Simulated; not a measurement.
# Sr2ZnN2Mn2V2As2, r2SCAN: a self-consistent calculation at fixed positions

Program: an electronic-structure code (development build), plane waves with its own PAW datasets. The cell is a stack of two films. It was generated, and needn't be a real material.

## Input

Lengths are in Å, energies in eV and positions fractional. Keys for the starting density, mixing and convergence are left out.

```yaml
crystal:
  lattice:
    - [3.70409, 0.002543, -0.004093]
    - [0.002543, 3.74071, -0.000815]
    - [-0.015001, -0.002988, 13.610681]
  atoms:
    - { symbol: Sr, position: [0.809609, 0.807156, 0.222859] }
    - { symbol: Sr, position: [0.261068, 0.352898, 0.395035] }
    - { symbol: Zn, position: [0.251811, 0.285896, 0.070845] }
    - { symbol: "N", position: [0.712673, 0.768422, 0.41419] }
    - { symbol: "N", position: [0.285049, 0.264779, 0.207296] }
    - { symbol: Mn, position: [0.022228, 0.381236, 0.601382] }
    - { symbol: Mn, position: [0.511217, 0.913668, 0.738316] }
    - { symbol: V, position: [0.072747, 0.904679, 0.906202] }
    - { symbol: V, position: [0.494565, 0.375766, 0.900908] }
    - { symbol: As, position: [0.976395, 0.34605, 0.785083] }
    - { symbol: As, position: [0.494321, 0.899305, 0.57892] }
kpoints:
  mp_grid: { grid: [5, 5, 2], shift: [0.0, 0.5, 0.5] }
magnetization:
  spin_polarized: false
scf:
  occupations: { method: fermi_dirac }
  lower_state_search: "off"
hamiltonian:
  pseudopotentials: { kind: paw }
  xc: r2scan
basis:
  ecutwfc: 500
```

## Result

- Free energy: -34574.0596 eV per cell, -3143.0963 eV per atom (its zero depends on the PAW datasets)
- Energy extrapolated to zero smearing: -34573.8574 eV per cell
- Valence electrons: 128
- k-points at the start of the run: 25
- Spin: not polarised

Electrons near each atom are the smooth valence density's integral over a sphere (radii in Å: Sr 1.40, Zn 1.40, N 1.02, Mn 1.40, V 1.40, As 1.40). The spheres may overlap, only waves up to 11 Å⁻¹ are summed, and the values aren't ionic charges.

| Atom | Electrons |
|---|---|
| Sr 1 | 8.16 |
| Sr 2 | 8.26 |
| Zn 3 | 11.60 |
| N 4 | 4.64 |
| N 5 | 4.82 |
| Mn 6 | 14.29 |
| Mn 7 | 14.65 |
| V 8 | 12.33 |
| V 9 | 12.46 |
| As 10 | 14.58 |
| As 11 | 14.31 |

Long-wave Fourier components of the smooth valence density, as its integral over the cell times exp(-iG·r), in electrons:

| h k l | d, Å | Re | Im |
|---|---|---|---|
| 0 0 1 | 13.611 | -0.01 | 31.5 |
| 0 0 2 | 6.805 | -6.96 | -0.36 |
| 0 0 3 | 4.537 | -8.09 | 11.0 |
| 0 1 0 | 3.741 | 1.91 | -14.4 |
| 1 0 0 | 3.704 | -1.56 | -14.1 |
| 0 1 -1 | 3.607 | -3.76 | -15.6 |
| 0 1 1 | 3.607 | 0.69 | -6.55 |
| 1 0 -1 | 3.576 | 7.12 | -8.69 |
| 1 0 1 | 3.572 | 1.54 | -9.56 |
| 0 0 4 | 3.403 | -12.5 | -5.39 |
| 0 1 -2 | 3.279 | -1.64 | 1.56 |
| 0 1 2 | 3.277 | -6.19 | -6.66 |
| 1 0 -2 | 3.256 | 1.01 | -13.3 |
| 1 0 2 | 3.250 | -6.51 | -8.74 |

This state isn't known to be the ground state.
